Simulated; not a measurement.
# Ga2Mn6N2, PBE: a self-consistent calculation at fixed positions

Program: an electronic-structure code (development build), plane waves with its own PAW datasets. The cell is a crystal's, with a point defect. It was generated, and needn't be a real material.

## Input

Lengths are in Å, energies in eV and positions fractional. Keys for the starting density, mixing and convergence are left out.

```yaml
crystal:
  lattice:
    - [3.854438, 0.059323, -4.01387]
    - [0.059148, 3.800807, -0.000176]
    - [3.588685, 0.058972, 3.748117]
  atoms:
    - { symbol: Ga, position: [0.010176, 0.043828, 0.990316] }
    - { symbol: Mn, position: [0.521208, 0.037284, 0.506708] }
    - { symbol: Mn, position: [0.251106, 0.485301, 0.77146] }
    - { symbol: Mn, position: [0.765575, 0.512311, 0.245567] }
    - { symbol: Mn, position: [0.026861, 0.026835, 0.489601] }
    - { symbol: Mn, position: [0.474955, 0.036084, 0.016696] }
    - { symbol: Mn, position: [0.272891, 0.484384, 0.218091] }
    - { symbol: Ga, position: [0.762082, 0.514903, 0.74988] }
    - { symbol: "N", position: [0.968378, 0.498549, 0.486482] }
    - { symbol: "N", position: [0.502933, 0.489264, 0.001676] }
kpoints:
  mp_grid: { grid: [3, 5, 4], shift: [0.0, 0.5, 0.5] }
magnetization:
  spin_polarized: false
scf:
  occupations: { method: fermi_dirac }
  lower_state_search: "off"
hamiltonian:
  pseudopotentials: { kind: paw }
  xc: pbe
basis:
  ecutwfc: 420
```

## Result

- Free energy: -31724.1088 eV per cell, -3172.4109 eV per atom (its zero depends on the PAW datasets)
- Energy extrapolated to zero smearing: -31723.9062 eV per cell
- Valence electrons: 126
- k-points at the start of the run: 30
- Spin: not polarised

Electrons near each atom are the smooth valence density's integral over a sphere (radii in Å: Ga 1.40, Mn 1.40, N 1.02). The spheres may overlap, only waves up to 11 Å⁻¹ are summed, and the values aren't ionic charges.

| Atom | Electrons |
|---|---|
| Ga 1 | 12.44 |
| Mn 2 | 14.57 |
| Mn 3 | 15.41 |
| Mn 4 | 15.91 |
| Mn 5 | 15.26 |
| Mn 6 | 15.58 |
| Mn 7 | 15.53 |
| Ga 8 | 12.95 |
| N 9 | 5.41 |
| N 10 | 5.52 |

Long-wave Fourier components of the smooth valence density, as the integral over the cell of the density times exp(-iG·r), in electrons:

| h k l | d, Å | Re | Im |
|---|---|---|---|
| 1 0 0 | 5.559 | -1.75 | -4.21 |
| 0 0 1 | 5.184 | 2.85 | -3.11 |
| 1 0 -1 | 3.874 | -11.0 | -7.97 |
| 0 1 0 | 3.799 | -8.55 | -10.9 |
| 1 0 1 | 3.713 | -7.50 | -4.88 |
| 1 1 0 | 3.170 | -5.64 | -0.96 |
| 1 -1 0 | 3.104 | 2.94 | -3.07 |
| 0 1 1 | 3.099 | -5.67 | -0.38 |
| 0 1 -1 | 3.031 | -5.17 | -1.94 |
| 2 0 0 | 2.780 | 5.10 | 3.47 |
| 1 -1 -1 | 2.715 | 7.95 | 2.71 |
| 1 1 -1 | 2.710 | 5.59 | 1.67 |
| 1 1 1 | 2.699 | 2.74 | 1.16 |
| 1 -1 1 | 2.615 | 3.75 | 2.03 |

This state isn't known to be the ground state. Spin polarisation was switched off, and a magnetic state may lie much lower.
